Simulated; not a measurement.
# Li2TlMg, PBEsol: a self-consistent calculation at fixed positions

Program: an electronic-structure code (development build), plane waves with its own PAW datasets. The cell is strained, with displaced atoms. It was generated, and needn't be a real material.

## Input

Lengths are in Å, energies in eV and positions fractional. Keys for the starting density, mixing and convergence are left out.

```yaml
crystal:
  lattice:
    - [-0.103223, 3.384064, 3.477289]
    - [3.320518, -0.038336, 3.412403]
    - [3.355641, 3.3543, -0.073459]
  atoms:
    - { symbol: Li, position: [0.256845, 0.248403, 0.293366] }
    - { symbol: Li, position: [0.776729, 0.733306, 0.676879] }
    - { symbol: Tl, position: [0.472996, 0.625184, 0.433018] }
    - { symbol: Mg, position: [0.984182, 0.035367, 0.945903] }
kpoints:
  mp_grid: { grid: [5, 5, 5], shift: [0.0, 0.0, 0.5] }
magnetization:
  spin_polarized: false
scf:
  occupations: { method: fermi_dirac }
  lower_state_search: "off"
hamiltonian:
  pseudopotentials: { kind: paw }
  xc: pbesol
basis:
  ecutwfc: 420
```

## Result

- Free energy: -13614.0943 eV per cell, -3403.5236 eV per atom (its zero depends on the PAW datasets)
- Energy extrapolated to zero smearing: -13614.0705 eV per cell
- Valence electrons: 29
- k-points at the start of the run: 63
- Spin: not polarised

Electrons near each atom are the smooth valence density's integral over a sphere (radii in Å: Li 1.40, Tl 1.40, Mg 1.40). The spheres may overlap, only waves up to 11 Å⁻¹ are summed, and the values aren't ionic charges.

| Atom | Electrons |
|---|---|
| Li 1 | 2.82 |
| Li 2 | 2.76 |
| Tl 3 | 11.38 |
| Mg 4 | 8.83 |

Long-wave Fourier components of the smooth valence density, as its integral over the cell times exp(-iG·r), in electrons:

| h k l | d, Å | Re | Im |
|---|---|---|---|
| 1 0 0 | 4.024 | -0.67 | -0.75 |
| 0 0 1 | 3.976 | -2.24 | -1.13 |
| 0 1 0 | 3.925 | 1.26 | 4.48 |
| 1 1 1 | 3.865 | 0.59 | 3.46 |
| 1 1 0 | 3.479 | 9.95 | -5.36 |
| 1 0 1 | 3.388 | 9.42 | 7.56 |
| 0 1 1 | 3.387 | 11.1 | -2.47 |
| 1 0 -1 | 2.478 | 14.4 | -3.45 |
| 0 1 -1 | 2.431 | 10.3 | -8.41 |
| 2 1 1 | 2.424 | 14.3 | 1.67 |
| 1 -1 0 | 2.420 | 12.2 | 5.72 |
| 1 2 1 | 2.380 | 12.0 | -3.90 |
| 1 1 2 | 2.372 | 12.6 | 4.77 |
| 2 1 0 | 2.114 | 1.99 | 1.70 |

This state isn't known to be the ground state.
